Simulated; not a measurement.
# GdB2Co2, PBE: a self-consistent calculation at fixed positions

Program: an electronic-structure code (development build), plane waves with its own PAW datasets. The cell matches entry 1510993 of the Crystallography Open Database, at 1.036 times its volume per atom.

## Input

Lengths are in Å, energies in eV and positions fractional. Keys for the starting density, mixing and convergence are left out.

```yaml
crystal:
  lattice:
    - [-1.80762163, 1.80762163, 4.8263953]
    - [1.80762163, -1.80762163, 4.8263953]
    - [1.80762163, 1.80762163, -4.8263953]
  atoms:
    - { symbol: Gd, position: [0.0, 0.0, 0.0], spin: 7, spin_axis: [1.0, 0.0, 0.0] }
    - { symbol: B, position: [0.375, 0.375, 0.0] }
    - { symbol: B, position: [0.625, 0.625, 0.0] }
    - { symbol: Co, position: [0.75, 0.25, 0.5], spin: 3, spin_axis: [-0.5, 0.86602, 0.0] }
    - { symbol: Co, position: [0.25, 0.75, 0.5], spin: 3, spin_axis: [-0.49999, -0.86603, 0.0] }
kpoints:
  mp_grid: { grid: [5, 5, 7], shift: [0.5, 0.5, 0.0] }
magnetization:
  noncollinear: true
  spin_orbit: false
scf:
  occupations: { method: methfessel_paxton, width: 0.0381 }
hamiltonian:
  pseudopotentials: { kind: paw }
  xc: pbe
basis:
  ecutwfc: 420
```

## Result

- Free energy: -19898.3328 eV per cell, -3979.6666 eV per atom (its zero depends on the PAW datasets)
- Energy extrapolated to zero smearing: -19898.3329 eV per cell
- Valence electrons: 58
- k-points at the start of the run: 54
- Spin: spinor wavefunctions
- Total spin moment of the cell: about (7.1, 0.0, 0.0) μB

Electrons near each atom are the smooth valence density's integral over a sphere (radii in Å: Gd 1.40, B 1.15, Co 1.39). The spheres may overlap, only waves up to 11 Å⁻¹ are summed, and the values aren't ionic charges. The spin moments are the program's own, under a smooth weight round each atom that overlaps its neighbours', so an atom can show some of a neighbour's spin and they needn't add up to the total.

| Atom | Electrons | Spin moment (x, y, z), μB |
|---|---|---|
| Gd 1 | 15.83 | 6.67, 0.00, 0.00 |
| B 2 | 2.70 | 0.02, 0.00, 0.00 |
| B 3 | 2.70 | 0.02, 0.00, 0.00 |
| Co 4 | 17.08 | 0.03, 0.00, 0.00 |
| Co 5 | 17.08 | 0.03, 0.00, 0.00 |

Long-wave Fourier components of the smooth valence density, as its integral over the cell times exp(-iG·r), in electrons:

| h k l | d, Å | Re | Im |
|---|---|---|---|
| 1 1 -1 | 4.826 | -15.9 | 0.00 |
| 0 1 0 | 3.386 | 9.19 | 0.00 |
| 0 1 -1 | 3.386 | 9.19 | 0.00 |
| 1 0 0 | 3.386 | 9.19 | 0.00 |
| 1 0 -1 | 3.386 | 9.19 | 0.00 |
| 0 0 1 | 2.556 | -12.0 | 0.00 |
| 1 -1 0 | 2.556 | -12.0 | 0.00 |
| 2 2 -2 | 2.413 | 28.5 | 0.00 |
| 1 2 -2 | 2.404 | 9.54 | 0.00 |
| 1 2 -1 | 2.404 | 9.54 | 0.00 |
| 2 1 -2 | 2.404 | 9.54 | 0.00 |
| 2 1 -1 | 2.404 | 9.54 | 0.00 |
| 0 2 -1 | 2.259 | 28.7 | 0.00 |
| 1 1 0 | 2.259 | 28.7 | 0.00 |

This state isn't known to be the ground state.
